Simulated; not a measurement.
# MgCu, HSE06: a self-consistent calculation at fixed positions

Program: an electronic-structure code (development build), plane waves with its own PAW datasets. The cell is a known structure type with other elements put in, then strained and with its atoms displaced. It was generated, and needn't be a real material.

## Input

Lengths are in Å, energies in eV and positions fractional. Keys for the starting density, mixing and convergence are left out.

```yaml
crystal:
  lattice:
    - [3.163478, 0.005279, -0.056924]
    - [0.005279, 3.094478, 0.040516]
    - [-0.056924, 0.040516, 3.205216]
  atoms:
    - { symbol: Mg, position: [0.491517, 0.503427, 0.47341] }
    - { symbol: Cu, position: [0.003849, 0.978754, 0.999005], spin: 1.0 }
kpoints:
  mp_grid: { grid: [3, 4, 3], shift: [0, 0, 0] }
magnetization:
  spin_polarized: true
scf:
  occupations: { method: fermi_dirac }
hamiltonian:
  pseudopotentials: { kind: paw }
  xc: hse06
basis:
  ecutwfc: 420
```

## Result

The hybrid ran on the mesh above. Its free energy and density were then corrected to a 6×6×6 mesh, by adding the change that a PBE run showed between the two meshes.

- Free energy: -8548.3698 eV per cell, -4274.1849 eV per atom (its zero depends on the PAW datasets)
- Valence electrons: 29
- k-points at the start of the run: 19
- Spin: collinear
- Total spin moment of the cell: about 0.1 μB

Electrons near each atom are the smooth valence density's integral over a sphere (radii in Å: Mg 1.40, Cu 1.40). The spheres may overlap, only waves up to 11 Å⁻¹ are summed, and the values aren't ionic charges. The spin moments are the program's own, from other spheres that don't overlap.

| Atom | Electrons | Spin moment, μB |
|---|---|---|
| Mg 1 | 9.09 | 0.01 |
| Cu 2 | 18.54 | 0.02 |

Long-wave Fourier components of the smooth valence density, as its integral over the cell times exp(-iG·r), in electrons:

| h k l | d, Å | Re | Im |
|---|---|---|---|
| 0 0 1 | 3.203 | 7.84 | -1.14 |
| 1 0 0 | 3.162 | 7.70 | -0.76 |
| 0 1 0 | 3.094 | 7.49 | 2.14 |
| 1 0 -1 | 2.292 | 18.7 | -1.08 |
| 0 1 1 | 2.254 | 18.4 | 2.62 |
| 1 1 0 | 2.216 | 18.3 | 1.53 |
| 1 0 1 | 2.211 | 18.2 | 1.11 |
| 1 -1 0 | 2.207 | 18.2 | -1.47 |
| 0 1 -1 | 2.197 | 18.1 | 0.42 |
| 1 -1 -1 | 1.855 | 5.12 | -1.25 |
| 1 1 -1 | 1.828 | 5.15 | 1.83 |
| 1 1 1 | 1.817 | 5.16 | 0.14 |
| 1 -1 1 | 1.782 | 5.05 | -2.84 |
| 0 0 2 | 1.601 | 13.9 | 1.72 |

This state isn't known to be the ground state.
